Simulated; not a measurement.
# Mg2Si2, HSE06: a self-consistent calculation at fixed positions

Program: an electronic-structure code (development build), plane waves with its own PAW datasets. The cell is a known structure type with other elements put in, at an estimated volume. It was generated, and needn't be a real material.

## Input

Lengths are in Å, energies in eV and positions fractional. Keys for the starting density, mixing and convergence are left out.

```yaml
crystal:
  lattice:
    - [4.22543, 0.0, 0.0]
    - [0.0, 4.22543, 0.0]
    - [0.0, 0.0, 4.051984]
  atoms:
    - { symbol: Mg, position: [0.0, 0.5, 0.5] }
    - { symbol: Mg, position: [0.5, 0.0, 0.5] }
    - { symbol: Si, position: [0.0, 0.0, 0.0] }
    - { symbol: Si, position: [0.5, 0.5, 0.0] }
kpoints:
  mp_grid: { grid: [3, 3, 3], shift: [0, 0, 0] }
magnetization:
  spin_polarized: false
scf:
  occupations: { method: fermi_dirac }
hamiltonian:
  pseudopotentials: { kind: paw }
  xc: hse06
basis:
  ecutwfc: 420
```

## Result

The hybrid ran on the mesh above. Its free energy and density were then corrected to a 4×4×5 mesh, by adding the change that a PBE run showed between the two meshes.

- Free energy: -5120.1174 eV per cell, -1280.0294 eV per atom (its zero depends on the PAW datasets)
- Valence electrons: 28
- k-points at the start of the run: 6
- Spin: not polarised

Electrons near each atom are the smooth valence density's integral over a sphere (radii in Å: Mg 1.40, Si 1.40). The spheres may overlap, only waves up to 11 Å⁻¹ are summed, and the values aren't ionic charges.

| Atom | Electrons |
|---|---|
| Mg 1 | 8.98 |
| Mg 2 | 8.98 |
| Si 3 | 3.08 |
| Si 4 | 3.08 |

Long-wave Fourier components of the smooth valence density, as its integral over the cell times exp(-iG·r), in electrons:

| h k l | d, Å | Re | Im |
|---|---|---|---|
| 0 0 1 | 4.052 | -12.0 | 0.00 |
| 1 1 0 | 2.988 | -12.0 | 0.00 |
| 1 -1 0 | 2.988 | -12.0 | 0.00 |
| 1 1 1 | 2.405 | 13.4 | 0.00 |
| 1 1 -1 | 2.405 | 13.4 | 0.00 |
| 1 -1 1 | 2.405 | 13.4 | 0.00 |
| 1 -1 -1 | 2.405 | 13.4 | 0.00 |
| 0 2 0 | 2.113 | 12.1 | 0.00 |
| 2 0 0 | 2.113 | 12.1 | 0.00 |
| 0 0 2 | 2.026 | 11.3 | 0.00 |
| 0 2 1 | 1.873 | -11.3 | 0.00 |
| 0 2 -1 | 1.873 | -11.3 | 0.00 |
| 2 0 1 | 1.873 | -11.3 | 0.00 |
| 2 0 -1 | 1.873 | -11.3 | 0.00 |

This state isn't known to be the ground state.
